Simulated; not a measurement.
# Cr4O6, BLYP: a self-consistent calculation at fixed positions

Program: an electronic-structure code (development build), plane waves with its own PAW datasets. The cell matches entry 1011067 of the Crystallography Open Database, at 1.000 times its volume per atom.

## Input

Lengths are in Å, energies in eV and positions fractional. Keys for the starting density, mixing and convergence are left out.

```yaml
crystal:
  lattice:
    - [5.35, 0.0, 0.0]
    - [3.06863, 4.38246, 0.0]
    - [3.06863, 1.59743, 4.08096]
  atoms:
    - { symbol: Cr, position: [0.1, 0.1, 0.1] }
    - { symbol: Cr, position: [0.4, 0.4, 0.4] }
    - { symbol: Cr, position: [0.9, 0.9, 0.9] }
    - { symbol: Cr, position: [0.6, 0.6, 0.6] }
    - { symbol: O, position: [0.7, 0.8, 0.25] }
    - { symbol: O, position: [0.25, 0.7, 0.8] }
    - { symbol: O, position: [0.8, 0.25, 0.7] }
    - { symbol: O, position: [0.3, 0.2, 0.75] }
    - { symbol: O, position: [0.75, 0.3, 0.2] }
    - { symbol: O, position: [0.2, 0.75, 0.3] }
kpoints:
  mp_grid: { grid: [5, 5, 5], shift: [0.5, 0.5, 0.5] }
magnetization:
  spin_polarized: false
scf:
  occupations: { method: fermi_dirac }
hamiltonian:
  pseudopotentials: { kind: paw }
  xc: blyp
basis:
  ecutwfc: 420
```

## Result

- Free energy: -16928.8502 eV per cell, -1692.8850 eV per atom (its zero depends on the PAW datasets)
- Energy extrapolated to zero smearing: -16928.7377 eV per cell
- Valence electrons: 92
- k-points at the start of the run: 19
- Spin: not polarised

Electrons near each atom are the smooth valence density's integral over a sphere (radii in Å: Cr 1.40, O 0.95). The spheres may overlap, only waves up to 11 Å⁻¹ are summed, and the values aren't ionic charges.

| Atom | Electrons |
|---|---|
| Cr 1 | 18.86 |
| Cr 2 | 18.86 |
| Cr 3 | 18.86 |
| Cr 4 | 18.86 |
| O 5 | 6.56 |
| O 6 | 6.56 |
| O 7 | 6.56 |
| O 8 | 6.56 |
| O 9 | 6.56 |
| O 10 | 6.56 |

Long-wave Fourier components of the smooth valence density, as its integral over the cell times exp(-iG·r), in electrons:

| h k l | d, Å | Re | Im |
|---|---|---|---|
| 0 1 1 | 3.620 | 21.8 | 0.00 |
| 1 0 1 | 3.620 | 21.8 | 0.00 |
| 1 1 0 | 3.620 | 21.8 | 0.00 |
| 1 2 1 | 2.659 | -35.2 | 0.00 |
| 1 1 2 | 2.659 | -35.2 | 0.00 |
| 2 1 1 | 2.659 | -35.2 | 0.00 |
| 1 0 -1 | 2.470 | 24.6 | 0.00 |
| 1 -1 0 | 2.470 | 24.6 | 0.00 |
| 0 1 -1 | 2.470 | 24.6 | 0.00 |
| 2 2 2 | 2.263 | -45.6 | 0.00 |
| 0 1 2 | 2.168 | -8.30 | 0.00 |
| 0 2 1 | 2.168 | 8.30 | 0.00 |
| 1 0 2 | 2.168 | 8.30 | 0.00 |
| 1 2 0 | 2.168 | -8.30 | 0.00 |

This state isn't known to be the ground state.
